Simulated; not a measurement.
# SI4, revPBE0: a self-consistent calculation at fixed positions

Program: an electronic-structure code (development build), plane waves with its own PAW datasets. The system is an isolated atom, molecule or cluster in a periodic box.

## Input

Lengths are in Å, energies in eV and positions fractional. Keys for the starting density, mixing and convergence are left out.

```yaml
crystal:
  lattice:
    - [14.999022, 0.0, 0.0]
    - [0.0, 15.032494, 0.0]
    - [0.0, 0.0, 14.523942]
  atoms:
    - { symbol: S, position: [0.48527378, 0.503617473, 0.494230142] }
    - { symbol: I, position: [0.535979171, 0.390700486, 0.423114509] }
    - { symbol: I, position: [0.391572378, 0.469827899, 0.595619229] }
    - { symbol: I, position: [0.435668079, 0.609299514, 0.404380771] }
    - { symbol: I, position: [0.608427622, 0.578673557, 0.569006087] }
kpoints:
  mp_grid: { grid: [1, 1, 1], shift: [0, 0, 0] }
magnetization:
  spin_polarized: false
scf:
  occupations: { method: fermi_dirac }
hamiltonian:
  pseudopotentials: { kind: paw }
  xc: revpbe0
basis:
  ecutwfc: 420
```

## Result

- Free energy: -30985.0139 eV per cell, -6197.0028 eV per atom (its zero depends on the PAW datasets)
- Valence electrons: 74
- k-points at the start of the run: 1
- Spin: not polarised

Electrons near each atom are the smooth valence density's integral over a sphere (radii in Å: S 1.32, I 1.40). The spheres may overlap, only waves up to 11 Å⁻¹ are summed, and the values aren't ionic charges.

| Atom | Electrons |
|---|---|
| S 1 | 6.24 |
| I 2 | 15.33 |
| I 3 | 15.37 |
| I 4 | 15.28 |
| I 5 | 15.15 |

Long-wave Fourier components of the smooth valence density, as its integral over the cell times exp(-iG·r), in electrons:

| h k l | d, Å | Re | Im |
|---|---|---|---|
| 0 1 0 | 15.033 | -62.3 | 4.99 |
| 1 0 0 | 14.999 | -62.9 | -3.18 |
| 0 0 1 | 14.524 | -62.7 | -0.88 |
| 1 1 0 | 10.618 | 52.1 | 0.29 |
| 1 -1 0 | 10.618 | 53.1 | 6.76 |
| 0 1 1 | 10.445 | 52.4 | -5.94 |
| 0 1 -1 | 10.445 | 53.4 | -2.15 |
| 1 0 1 | 10.434 | 52.8 | 5.06 |
| 1 0 -1 | 10.434 | 54.0 | -1.87 |
| 1 1 1 | 8.572 | -43.9 | -6.48 |
| 1 1 -1 | 8.572 | -44.3 | 7.42 |
| 1 -1 1 | 8.572 | -46.1 | 1.02 |
| 1 -1 -1 | 8.572 | -44.6 | -10.1 |
| 0 2 0 | 7.516 | 34.0 | -7.57 |

This state isn't known to be the ground state.
